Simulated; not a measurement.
# I2Sr4N2, PBE: a self-consistent calculation at fixed positions

Program: an electronic-structure code (development build), plane waves with its own PAW datasets. The cell is strained, with displaced atoms. It was generated, and needn't be a real material.

## Input

Lengths are in Å, energies in eV and positions fractional. Keys for the starting density, mixing and convergence are left out.

```yaml
crystal:
  lattice:
    - [6.214723, 3.496797, -0.024432]
    - [-2.089487, 3.527822, -0.037961]
    - [0.021937, -2.423324, 7.326759]
  atoms:
    - { symbol: I, position: [0.983066, 0.985412, 0.975302] }
    - { symbol: I, position: [0.51417, 0.464765, 0.977439] }
    - { symbol: Sr, position: [0.097717, 0.407949, 0.684649] }
    - { symbol: Sr, position: [0.587361, 0.871819, 0.681132] }
    - { symbol: Sr, position: [0.407487, 0.210591, 0.328855] }
    - { symbol: Sr, position: [0.872863, 0.620566, 0.342023] }
    - { symbol: "N", position: [0.241285, 0.781974, 0.515174] }
    - { symbol: "N", position: [0.744503, 0.24835, 0.479646] }
kpoints:
  mp_grid: { grid: [3, 5, 3], shift: [0.0, 0.5, 0.5] }
magnetization:
  spin_polarized: false
scf:
  occupations: { method: fermi_dirac }
  lower_state_search: "off"
hamiltonian:
  pseudopotentials: { kind: paw }
  xc: pbe
basis:
  ecutwfc: 420
```

## Result

- Free energy: -29978.2466 eV per cell, -3747.2808 eV per atom (its zero depends on the PAW datasets)
- Energy extrapolated to zero smearing: -29978.2466 eV per cell
- Valence electrons: 84
- k-points at the start of the run: 23
- Spin: not polarised

Electrons near each atom are the smooth valence density's integral over a sphere (radii in Å: I 1.40, Sr 1.40, N 1.02). The spheres may overlap, only waves up to 11 Å⁻¹ are summed, and the values aren't ionic charges.

| Atom | Electrons |
|---|---|
| I 1 | 15.21 |
| I 2 | 15.23 |
| Sr 3 | 8.13 |
| Sr 4 | 8.15 |
| Sr 5 | 8.10 |
| Sr 6 | 8.18 |
| N 7 | 4.60 |
| N 8 | 4.68 |

Long-wave Fourier components of the smooth valence density, as its integral over the cell times exp(-iG·r), in electrons:

| h k l | d, Å | Re | Im |
|---|---|---|---|
| 0 0 1 | 7.303 | 5.00 | 5.34 |
| 1 0 0 | 7.028 | -1.33 | 3.93 |
| 1 0 -1 | 5.550 | -1.75 | 0.73 |
| 1 0 1 | 4.686 | 2.06 | 2.87 |
| 0 1 -1 | 3.966 | 4.67 | -3.33 |
| 0 1 0 | 3.926 | -2.62 | -2.32 |
| 0 0 2 | 3.651 | 17.6 | 8.72 |
| 1 -1 0 | 3.533 | 12.9 | -4.70 |
| 2 0 0 | 3.514 | 20.8 | 0.10 |
| 1 0 -2 | 3.488 | 4.54 | 2.24 |
| 1 1 -1 | 3.486 | 19.9 | 1.52 |
| 1 -1 1 | 3.423 | 12.2 | -1.96 |
| 2 0 -1 | 3.397 | 9.31 | -5.70 |
| 1 1 0 | 3.331 | 10.1 | 5.47 |

This state isn't known to be the ground state.
